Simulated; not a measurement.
# C2H3Br, r2SCAN: a self-consistent calculation at fixed positions

Program: an electronic-structure code (development build), plane waves with its own PAW datasets. The system is an isolated atom, molecule or cluster in a periodic box.

## Input

Lengths are in Å, energies in eV and positions fractional. Keys for the starting density, mixing and convergence are left out.

```yaml
crystal:
  lattice:
    - [13.387732, 0.0, 0.0]
    - [0.0, 11.583343, 0.0]
    - [0.0, 0.0, 12.651161]
  atoms:
    - { symbol: C, position: [0.505482546, 0.514408634, 0.551500643] }
    - { symbol: C, position: [0.554946155, 0.497805569, 0.460174585] }
    - { symbol: H, position: [0.526693364, 0.563747181, 0.600569012] }
    - { symbol: Br, position: [0.377454965, 0.436949902, 0.577137614] }
    - { symbol: H, position: [0.527966298, 0.436252819, 0.399430988] }
    - { symbol: H, position: [0.622545035, 0.546748605, 0.44742891] }
kpoints:
  mp_grid: { grid: [1, 1, 1], shift: [0.0, 0.0, 0.0] }
magnetization:
  spin_polarized: false
scf:
  occupations: { method: fermi_dirac }
  lower_state_search: "off"
hamiltonian:
  pseudopotentials: { kind: paw }
  xc: r2scan
basis:
  ecutwfc: 500
```

## Result

- Free energy: -3342.5378 eV per cell, -557.0896 eV per atom (its zero depends on the PAW datasets)
- Energy extrapolated to zero smearing: -3342.5378 eV per cell
- Valence electrons: 18
- k-points at the start of the run: 1
- Spin: not polarised

Electrons near each atom are the smooth valence density's integral over a sphere (radii in Å: C 1.06, H 0.66, Br 1.40). The spheres may overlap, only waves up to 11 Å⁻¹ are summed, and the values aren't ionic charges.

| Atom | Electrons |
|---|---|
| C 1 | 4.55 |
| C 2 | 4.54 |
| H 3 | 1.17 |
| Br 4 | 6.15 |
| H 5 | 0.84 |
| H 6 | 0.88 |

Long-wave Fourier components of the smooth valence density, as its integral over the cell times exp(-iG·r), in electrons:

| h k l | d, Å | Re | Im |
|---|---|---|---|
| 1 0 0 | 13.388 | -15.0 | -2.31 |
| 0 0 1 | 12.651 | -15.8 | 3.09 |
| 0 1 0 | 11.583 | -16.5 | -2.03 |
| 1 0 1 | 9.195 | 15.8 | -0.50 |
| 1 0 -1 | 9.195 | 10.6 | 3.99 |
| 1 1 0 | 8.760 | 11.9 | 3.13 |
| 1 -1 0 | 8.760 | 15.6 | 0.50 |
| 0 1 1 | 8.543 | 15.2 | -1.03 |
| 0 1 -1 | 8.543 | 13.8 | 4.33 |
| 1 1 1 | 7.202 | -13.3 | -1.19 |
| 1 1 -1 | 7.202 | -7.99 | -3.60 |
| 1 -1 1 | 7.202 | -15.6 | 2.43 |
| 1 -1 -1 | 7.202 | -11.8 | -2.99 |
| 2 0 0 | 6.694 | 8.20 | 1.94 |

This state isn't known to be the ground state.
